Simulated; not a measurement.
# P2Fe2Sr, HSE06: a self-consistent calculation at fixed positions

Program: an electronic-structure code (development build), plane waves with its own PAW datasets. The cell is a known structure type with other elements put in, at an estimated volume. It was generated, and needn't be a real material.

## Input

Lengths are in Å, energies in eV and positions fractional. Keys for the starting density, mixing and convergence are left out.

```yaml
crystal:
  lattice:
    - [0.0, 4.155741, 0.0]
    - [4.155741, 0.0, 0.0]
    - [2.07787, 2.07787, -4.761807]
  atoms:
    - { symbol: P, position: [0.386, 0.386, 0.228] }
    - { symbol: P, position: [0.614, 0.614, 0.772] }
    - { symbol: Fe, position: [0.75, 0.25, 0.5] }
    - { symbol: Fe, position: [0.25, 0.75, 0.5] }
    - { symbol: Sr, position: [0.0, 0.0, 0.0] }
kpoints:
  mp_grid: { grid: [3, 3, 3], shift: [0, 0, 0] }
magnetization:
  spin_polarized: false
scf:
  occupations: { method: fermi_dirac, width: 0.0338 }
hamiltonian:
  pseudopotentials: { kind: paw }
  xc: hse06
basis:
  ecutwfc: 420
```

## Result

The hybrid ran on the mesh above. Its free energy and density were then corrected to a 5×5×4 mesh, by adding the change that a PBE run showed between the two meshes.

- Free energy: -14016.2849 eV per cell, -2803.2570 eV per atom (its zero depends on the PAW datasets)
- Valence electrons: 52
- k-points at the start of the run: 6
- Spin: not polarised

Electrons near each atom are the smooth valence density's integral over a sphere (radii in Å: P 1.39, Fe 1.40, Sr 1.40). The spheres may overlap, only waves up to 11 Å⁻¹ are summed, and the values aren't ionic charges.

| Atom | Electrons |
|---|---|
| P 1 | 4.84 |
| P 2 | 4.84 |
| Fe 3 | 15.72 |
| Fe 4 | 15.72 |
| Sr 5 | 8.19 |

Long-wave Fourier components of the smooth valence density, as its integral over the cell times exp(-iG·r), in electrons:

| h k l | d, Å | Re | Im |
|---|---|---|---|
| 0 0 1 | 4.762 | -19.9 | 0.00 |
| 0 1 0 | 3.809 | 2.00 | 0.00 |
| 1 0 0 | 3.809 | 2.00 | 0.00 |
| 0 1 1 | 3.809 | 2.00 | 0.00 |
| 1 0 1 | 3.809 | 2.00 | 0.00 |
| 1 1 1 | 2.939 | -14.9 | 0.00 |
| 1 -1 0 | 2.939 | -14.9 | 0.00 |
| 0 1 -1 | 2.523 | 4.83 | 0.00 |
| 1 0 -1 | 2.523 | 4.83 | 0.00 |
| 0 1 2 | 2.523 | 4.82 | 0.00 |
| 1 0 2 | 2.523 | 4.82 | 0.00 |
| 1 1 0 | 2.501 | 24.3 | 0.00 |
| 1 1 2 | 2.501 | 24.2 | 0.00 |
| 1 -1 1 | 2.501 | 24.2 | 0.00 |

This state isn't known to be the ground state.
